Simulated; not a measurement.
# SrPdSn3, PBE: a self-consistent calculation at fixed positions

Program: an electronic-structure code (development build), plane waves with its own PAW datasets. The cell matches entry 1523463 of the Crystallography Open Database, at 1.022 times its volume per atom.

## Input

Lengths are in Å, energies in eV and positions fractional. Keys for the starting density, mixing and convergence are left out.

```yaml
crystal:
  lattice:
    - [0.0, 4.825686, 0.0]
    - [4.825686, 0.0, 0.0]
    - [2.412843, 2.412843, -5.656832]
  atoms:
    - { symbol: Sr, position: [0.0, 0.0, 0.0] }
    - { symbol: Pd, position: [0.642, 0.642, 0.716] }
    - { symbol: Sn, position: [0.745, 0.245, 0.51] }
    - { symbol: Sn, position: [0.245, 0.745, 0.51] }
    - { symbol: Sn, position: [0.409, 0.409, 0.182] }
kpoints:
  mp_grid: { grid: [4, 4, 3], shift: [0.0, 0.0, 0.5] }
magnetization:
  spin_polarized: false
scf:
  occupations: { method: fermi_dirac }
  lower_state_search: "off"
hamiltonian:
  pseudopotentials: { kind: paw }
  xc: pbe
basis:
  ecutwfc: 420
```

## Result

- Free energy: -28592.6844 eV per cell, -5718.5369 eV per atom (its zero depends on the PAW datasets)
- Energy extrapolated to zero smearing: -28592.6666 eV per cell
- Valence electrons: 70
- k-points at the start of the run: 17
- Spin: not polarised

Electrons near each atom are the smooth valence density's integral over a sphere (radii in Å: Sr 1.40, Pd 1.40, Sn 1.40). The spheres may overlap, only waves up to 11 Å⁻¹ are summed, and the values aren't ionic charges.

| Atom | Electrons |
|---|---|
| Sr 1 | 7.99 |
| Pd 2 | 17.41 |
| Sn 3 | 12.27 |
| Sn 4 | 12.27 |
| Sn 5 | 12.31 |

Long-wave Fourier components of the smooth valence density, as its integral over the cell times exp(-iG·r), in electrons:

| h k l | d, Å | Re | Im |
|---|---|---|---|
| 0 0 1 | 5.657 | -14.3 | 6.27 |
| 0 1 0 | 4.439 | -11.6 | 5.67 |
| 0 1 1 | 4.439 | -11.6 | -5.67 |
| 1 0 0 | 4.439 | -11.6 | 5.67 |
| 1 0 1 | 4.439 | -11.6 | -5.67 |
| 1 1 1 | 3.412 | 8.98 | 0.00 |
| 1 -1 0 | 3.412 | 8.97 | 0.00 |
| 0 1 2 | 2.971 | 16.0 | 2.83 |
| 0 1 -1 | 2.971 | 16.0 | -2.82 |
| 1 0 2 | 2.971 | 16.0 | 2.83 |
| 1 0 -1 | 2.971 | 16.0 | -2.82 |
| 1 1 0 | 2.922 | 21.2 | -2.91 |
| 1 1 2 | 2.922 | 21.1 | 2.90 |
| 1 -1 1 | 2.922 | 21.1 | 2.91 |

This state isn't known to be the ground state.
